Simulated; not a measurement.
# Rh6As4Rb, r2SCAN: a self-consistent calculation at fixed positions

Program: an electronic-structure code (development build), plane waves with its own PAW datasets. The cell is a known structure type with other elements put in, then strained and with its atoms displaced. It was generated, and needn't be a real material.

## Input

Lengths are in Å, energies in eV and positions fractional. Keys for the starting density, mixing and convergence are left out.

```yaml
crystal:
  lattice:
    - [3.858194, 6.802975, 0.032869]
    - [-3.963044, 6.863511, 0.006343]
    - [0.01328, 0.011334, 3.892847]
  atoms:
    - { symbol: Rh, position: [0.196063, 0.610199, 0.489684] }
    - { symbol: Rh, position: [0.616765, 0.186215, 0.477728] }
    - { symbol: Rh, position: [0.194794, 0.182541, 0.501667] }
    - { symbol: Rh, position: [0.533653, 0.936837, 0.004632] }
    - { symbol: Rh, position: [0.942124, 0.527726, 0.991419] }
    - { symbol: Rh, position: [0.527925, 0.542092, 0.000349] }
    - { symbol: As, position: [0.347544, 0.303636, 0.012067] }
    - { symbol: Rb, position: [0.994147, 0.991139, 0.008687] }
    - { symbol: As, position: [0.815124, 0.372451, 0.515002] }
    - { symbol: As, position: [0.36129, 0.820772, 0.476711] }
    - { symbol: As, position: [0.80436, 0.816694, 0.520935] }
kpoints:
  mp_grid: { grid: [3, 3, 5], shift: [0.5, 0.5, 0.0] }
magnetization:
  spin_polarized: false
scf:
  occupations: { method: fermi_dirac }
  lower_state_search: "off"
hamiltonian:
  pseudopotentials: { kind: paw }
  xc: r2scan
basis:
  ecutwfc: 500
```

## Result

- Free energy: -61229.6313 eV per cell, -5566.3301 eV per atom (its zero depends on the PAW datasets)
- Energy extrapolated to zero smearing: -61229.5315 eV per cell
- Valence electrons: 171
- k-points at the start of the run: 23
- Spin: not polarised

Electrons near each atom are the smooth valence density's integral over a sphere (radii in Å: Rh 1.40, As 1.40, Rb 1.40). The spheres may overlap, only waves up to 11 Å⁻¹ are summed, and the values aren't ionic charges.

| Atom | Electrons |
|---|---|
| Rh 1 | 16.03 |
| Rh 2 | 16.14 |
| Rh 3 | 16.15 |
| Rh 4 | 16.11 |
| Rh 5 | 15.99 |
| Rh 6 | 15.97 |
| As 7 | 14.08 |
| Rb 8 | 7.61 |
| As 9 | 14.01 |
| As 10 | 14.07 |
| As 11 | 14.05 |

Long-wave Fourier components of the smooth valence density, as its integral over the cell times exp(-iG·r), in electrons:

| h k l | d, Å | Re | Im |
|---|---|---|---|
| 0 1 0 | 6.833 | -10.4 | -3.19 |
| 1 1 0 | 6.832 | -16.5 | 2.14 |
| 1 0 0 | 6.743 | -16.0 | -3.23 |
| 1 2 0 | 3.963 | -11.3 | 4.35 |
| 1 -1 0 | 3.910 | -12.5 | -1.45 |
| 2 1 0 | 3.910 | -11.4 | -1.97 |
| 0 0 1 | 3.893 | -17.3 | -2.46 |
| 0 2 0 | 3.417 | -2.34 | 3.89 |
| 2 2 0 | 3.416 | -1.49 | -9.55 |
| 1 1 1 | 3.391 | -12.6 | -4.07 |
| 0 1 -1 | 3.387 | -11.9 | 3.77 |
| 1 0 1 | 3.384 | -17.5 | 6.71 |
| 0 1 1 | 3.378 | -13.5 | 0.30 |
| 1 1 -1 | 3.374 | -15.8 | 0.51 |

This state isn't known to be the ground state.
